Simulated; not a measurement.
# Gd2Lu2In4, PBEsol: a self-consistent calculation at fixed positions

Program: an electronic-structure code (development build), plane waves with its own PAW datasets. The cell is a known structure type with other elements put in, at an estimated volume. It was generated, and needn't be a real material.

## Input

Lengths are in Å, energies in eV and positions fractional. Keys for the starting density, mixing and convergence are left out.

```yaml
crystal:
  lattice:
    - [4.563946, 0.0, 0.0]
    - [2.281973, -5.473513, 0.0]
    - [0.0, 0.0, -8.033825]
  atoms:
    - { symbol: Gd, position: [0.78122, 0.43756, 0.75] }
    - { symbol: Gd, position: [0.21878, 0.56244, 0.25] }
    - { symbol: Lu, position: [0.06221, 0.87558, 0.75] }
    - { symbol: Lu, position: [0.93779, 0.12442, 0.25] }
    - { symbol: In, position: [0.35197, 0.29606, 0.94763] }
    - { symbol: In, position: [0.64803, 0.70394, 0.44763] }
    - { symbol: In, position: [0.64803, 0.70394, 0.05237] }
    - { symbol: In, position: [0.35197, 0.29606, 0.55237] }
kpoints:
  mp_grid: { grid: [4, 4, 3], shift: [0.0, 0.0, 0.5] }
magnetization:
  spin_polarized: false
scf:
  occupations: { method: fermi_dirac, width: 0.0396 }
  lower_state_search: "off"
hamiltonian:
  pseudopotentials: { kind: paw }
  xc: pbesol
basis:
  ecutwfc: 420
```

## Result

- Free energy: -69766.0508 eV per cell, -8720.7564 eV per atom (its zero depends on the PAW datasets)
- Energy extrapolated to zero smearing: -69765.8175 eV per cell
- Valence electrons: 138
- k-points at the start of the run: 14
- Spin: not polarised

Electrons near each atom are the smooth valence density's integral over a sphere (radii in Å: Gd 1.40, Lu 1.40, In 1.40). The spheres may overlap, only waves up to 11 Å⁻¹ are summed, and the values aren't ionic charges.

| Atom | Electrons |
|---|---|
| Gd 1 | 16.22 |
| Gd 2 | 16.22 |
| Lu 3 | 22.77 |
| Lu 4 | 22.77 |
| In 5 | 11.63 |
| In 6 | 11.63 |
| In 7 | 11.63 |
| In 8 | 11.63 |

Long-wave Fourier components of the smooth valence density, as its integral over the cell times exp(-iG·r), in electrons:

| h k l | d, Å | Re | Im |
|---|---|---|---|
| 0 1 0 | 5.473 | -9.06 | 0.00 |
| 0 1 1 | 4.523 | -6.11 | 0.00 |
| 0 1 -1 | 4.523 | 6.11 | 0.00 |
| 1 0 0 | 4.213 | 19.3 | 0.00 |
| 1 1 0 | 4.213 | 19.3 | 0.00 |
| 0 0 2 | 4.017 | -35.8 | 0.00 |
| 1 0 1 | 3.731 | -0.48 | 0.00 |
| 1 0 -1 | 3.731 | 0.48 | 0.00 |
| 1 1 1 | 3.731 | 0.48 | 0.00 |
| 1 1 -1 | 3.731 | -0.48 | 0.00 |
| 0 1 2 | 3.238 | -12.0 | 0.00 |
| 0 1 -2 | 3.238 | -12.0 | 0.00 |
| 1 0 2 | 2.907 | -48.9 | 0.00 |
| 1 0 -2 | 2.907 | -48.9 | 0.00 |

This state isn't known to be the ground state.
